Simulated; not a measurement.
# K4Zr, r2SCAN: a self-consistent calculation at fixed positions

Program: an electronic-structure code (development build), plane waves with its own PAW datasets. The cell is a crystal's, with a point defect. It was generated, and needn't be a real material.

## Input

Lengths are in Å, energies in eV and positions fractional. Keys for the starting density, mixing and convergence are left out.

```yaml
crystal:
  lattice:
    - [3.206767, 5.599477, -0.021175]
    - [3.415972, -5.720384, 0.096881]
    - [-0.079835, 0.07195, -6.962659]
  atoms:
    - { symbol: K, position: [0.719991, 0.333982, 0.760656] }
    - { symbol: K, position: [0.287637, 0.638622, 0.301853] }
    - { symbol: Zr, position: [0.706514, 0.315715, 0.333864] }
    - { symbol: K, position: [0.916264, 0.886659, 0.010209] }
    - { symbol: K, position: [0.992393, 0.024265, 0.554235] }
kpoints:
  mp_grid: { grid: [3, 3, 3], shift: [0.0, 0.0, 0.0] }
magnetization:
  spin_polarized: false
scf:
  occupations: { method: fermi_dirac }
  lower_state_search: "off"
hamiltonian:
  pseudopotentials: { kind: paw }
  xc: r2scan
basis:
  ecutwfc: 500
```

## Result

- Free energy: -10359.1621 eV per cell, -2071.8324 eV per atom (its zero depends on the PAW datasets)
- Energy extrapolated to zero smearing: -10358.9791 eV per cell
- Valence electrons: 48
- k-points at the start of the run: 14
- Spin: not polarised

Electrons near each atom are the smooth valence density's integral over a sphere (radii in Å: K 1.40, Zr 1.40). The spheres may overlap, only waves up to 11 Å⁻¹ are summed, and the values aren't ionic charges.

| Atom | Electrons |
|---|---|
| K 1 | 7.88 |
| K 2 | 7.84 |
| Zr 3 | 9.84 |
| K 4 | 7.83 |
| K 5 | 7.85 |

Long-wave Fourier components of the smooth valence density, as its integral over the cell times exp(-iG·r), in electrons:

| h k l | d, Å | Re | Im |
|---|---|---|---|
| 0 0 1 | 6.960 | -6.81 | -6.51 |
| 0 1 0 | 5.805 | 0.43 | -5.87 |
| 1 -1 0 | 5.656 | -2.99 | -4.80 |
| 1 0 0 | 5.624 | 7.87 | 13.2 |
| 0 1 -1 | 4.525 | -2.72 | 1.61 |
| 1 -1 1 | 4.434 | 8.71 | 4.19 |
| 0 1 1 | 4.394 | 5.98 | 12.2 |
| 1 0 -1 | 4.394 | 6.31 | -2.45 |
| 1 0 1 | 4.355 | -4.30 | 5.20 |
| 1 -1 -1 | 4.347 | 0.30 | -7.59 |
| 0 0 2 | 3.480 | -3.15 | 5.55 |
| 1 -2 0 | 3.329 | 24.9 | -7.48 |
| 1 1 0 | 3.309 | 23.5 | 4.21 |
| 2 -1 0 | 3.226 | 24.5 | -1.83 |

This state isn't known to be the ground state.
